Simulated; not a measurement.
# Ge2Ni4O8, revPBE: a self-consistent calculation at fixed positions

Program: an electronic-structure code (development build), plane waves with its own PAW datasets. The cell is a known structure type with other elements put in, then strained and with its atoms displaced. It was generated, and needn't be a real material.

## Input

Lengths are in Å, energies in eV and positions fractional. Keys for the starting density, mixing and convergence are left out.

```yaml
crystal:
  lattice:
    - [0.076311, 4.25358, 4.227719]
    - [4.375461, -0.016741, 4.320771]
    - [4.269018, 4.240189, 0.089702]
  atoms:
    - { symbol: Ge, position: [0.099921, 0.14294, 0.193113] }
    - { symbol: Ge, position: [0.829315, 0.925357, 0.859618] }
    - { symbol: Ni, position: [0.503195, 0.488877, 0.52464] }
    - { symbol: Ni, position: [0.948208, 0.545423, 0.495769] }
    - { symbol: Ni, position: [0.445419, 0.504748, 0.029812] }
    - { symbol: Ni, position: [0.521341, 0.026028, 0.448437] }
    - { symbol: O, position: [0.280134, 0.253004, 0.205802] }
    - { symbol: O, position: [0.1891, 0.757915, 0.739215] }
    - { symbol: O, position: [0.271292, 0.265415, 0.715037] }
    - { symbol: O, position: [0.754346, 0.208227, 0.746153] }
    - { symbol: O, position: [0.769735, 0.222817, 0.269583] }
    - { symbol: O, position: [0.698873, 0.79506, 0.768784] }
    - { symbol: O, position: [0.258904, 0.774199, 0.238471] }
    - { symbol: O, position: [0.741265, 0.726064, 0.248968] }
kpoints:
  mp_grid: { grid: [4, 4, 4], shift: [0.0, 0.5, 0.5] }
magnetization:
  spin_polarized: false
scf:
  occupations: { method: fermi_dirac }
  lower_state_search: "off"
hamiltonian:
  pseudopotentials: { kind: paw }
  xc: revpbe
basis:
  ecutwfc: 420
```

## Result

- Free energy: -36506.0921 eV per cell, -2607.5780 eV per atom (its zero depends on the PAW datasets)
- Energy extrapolated to zero smearing: -36505.7725 eV per cell
- Valence electrons: 148
- k-points at the start of the run: 32
- Spin: not polarised

Electrons near each atom are the smooth valence density's integral over a sphere (radii in Å: Ge 1.40, Ni 1.38, O 0.95). The spheres may overlap, only waves up to 11 Å⁻¹ are summed, and the values aren't ionic charges.

| Atom | Electrons |
|---|---|
| Ge 1 | 15.04 |
| Ge 2 | 16.18 |
| Ni 3 | 17.70 |
| Ni 4 | 17.28 |
| Ni 5 | 17.56 |
| Ni 6 | 17.58 |
| O 7 | 5.95 |
| O 8 | 5.65 |
| O 9 | 5.51 |
| O 10 | 6.14 |
| O 11 | 5.83 |
| O 12 | 5.68 |
| O 13 | 5.59 |
| O 14 | 5.67 |

Long-wave Fourier components of the smooth valence density, as its integral over the cell times exp(-iG·r), in electrons:

| h k l | d, Å | Re | Im |
|---|---|---|---|
| 0 1 0 | 4.997 | -10.2 | -2.54 |
| 1 1 1 | 4.971 | 5.58 | 7.51 |
| 1 0 0 | 4.854 | -17.7 | 5.73 |
| 0 0 1 | 4.833 | -19.3 | -7.63 |
| 0 1 1 | 4.281 | -3.07 | -0.14 |
| 1 0 1 | 4.255 | -7.13 | -7.65 |
| 1 1 0 | 4.226 | 0.60 | 12.5 |
| 1 2 1 | 3.074 | -17.9 | 2.73 |
| 1 -1 0 | 3.029 | 18.2 | 4.95 |
| 1 1 2 | 3.007 | -15.4 | -4.49 |
| 0 1 -1 | 2.999 | 18.5 | 1.54 |
| 2 1 1 | 2.998 | -18.7 | -0.30 |
| 1 0 -1 | 2.945 | 17.5 | -8.87 |
| 0 2 1 | 2.613 | -37.2 | 12.0 |

This state isn't known to be the ground state.
